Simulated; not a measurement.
# Os2Sc6, PBE: a self-consistent calculation at fixed positions

Program: an electronic-structure code (development build), plane waves with its own PAW datasets. The cell is a known structure type with other elements put in, at an estimated volume. It was generated, and needn't be a real material.

## Input

Lengths are in Å, energies in eV and positions fractional. Keys for the starting density, mixing and convergence are left out.

```yaml
crystal:
  lattice:
    - [5.312789, 0.0, 0.0]
    - [0.0, 5.312789, 0.0]
    - [0.0, 0.0, 5.312789]
  atoms:
    - { symbol: Os, position: [0.0, 0.0, 0.0] }
    - { symbol: Os, position: [0.5, 0.5, 0.5] }
    - { symbol: Sc, position: [0.25, 0.0, 0.5] }
    - { symbol: Sc, position: [0.5, 0.75, 0.0] }
    - { symbol: Sc, position: [0.75, 0.0, 0.5] }
    - { symbol: Sc, position: [0.5, 0.25, 0.0] }
    - { symbol: Sc, position: [0.0, 0.5, 0.75] }
    - { symbol: Sc, position: [0.0, 0.5, 0.25] }
kpoints:
  mp_grid: { grid: [4, 4, 4], shift: [0.5, 0.5, 0.5] }
magnetization:
  spin_polarized: false
scf:
  occupations: { method: fermi_dirac, width: 0.0219 }
  lower_state_search: "off"
hamiltonian:
  pseudopotentials: { kind: paw }
  xc: pbe
basis:
  ecutwfc: 420
```

## Result

- Free energy: -35583.8316 eV per cell, -4447.9790 eV per atom (its zero depends on the PAW datasets)
- Energy extrapolated to zero smearing: -35583.8091 eV per cell
- Valence electrons: 98
- k-points at the start of the run: 4
- Spin: not polarised

Electrons near each atom are the smooth valence density's integral over a sphere (radii in Å: Os 1.40, Sc 1.40). The spheres may overlap, only waves up to 11 Å⁻¹ are summed, and the values aren't ionic charges.

| Atom | Electrons |
|---|---|
| Os 1 | 14.76 |
| Os 2 | 14.76 |
| Sc 3 | 9.76 |
| Sc 4 | 9.76 |
| Sc 5 | 9.76 |
| Sc 6 | 9.76 |
| Sc 7 | 9.76 |
| Sc 8 | 9.76 |

Long-wave Fourier components of the smooth valence density, as its integral over the cell times exp(-iG·r), in electrons:

| h k l | d, Å | Re | Im |
|---|---|---|---|
| 0 1 1 | 3.757 | 7.18 | 0.00 |
| 0 1 -1 | 3.757 | 7.18 | 0.00 |
| 1 0 1 | 3.757 | 7.18 | 0.00 |
| 1 0 -1 | 3.757 | 7.18 | 0.00 |
| 1 1 0 | 3.757 | 7.18 | 0.00 |
| 1 -1 0 | 3.757 | 7.18 | 0.00 |
| 0 0 2 | 2.656 | 27.0 | 0.00 |
| 0 2 0 | 2.656 | 27.0 | 0.00 |
| 2 0 0 | 2.656 | 27.0 | 0.00 |
| 0 1 2 | 2.376 | 20.2 | 0.00 |
| 0 1 -2 | 2.376 | 20.2 | 0.00 |
| 0 2 1 | 2.376 | -20.2 | 0.00 |
| 0 2 -1 | 2.376 | -20.2 | 0.00 |
| 1 0 2 | 2.376 | -20.2 | 0.00 |

This state isn't known to be the ground state.
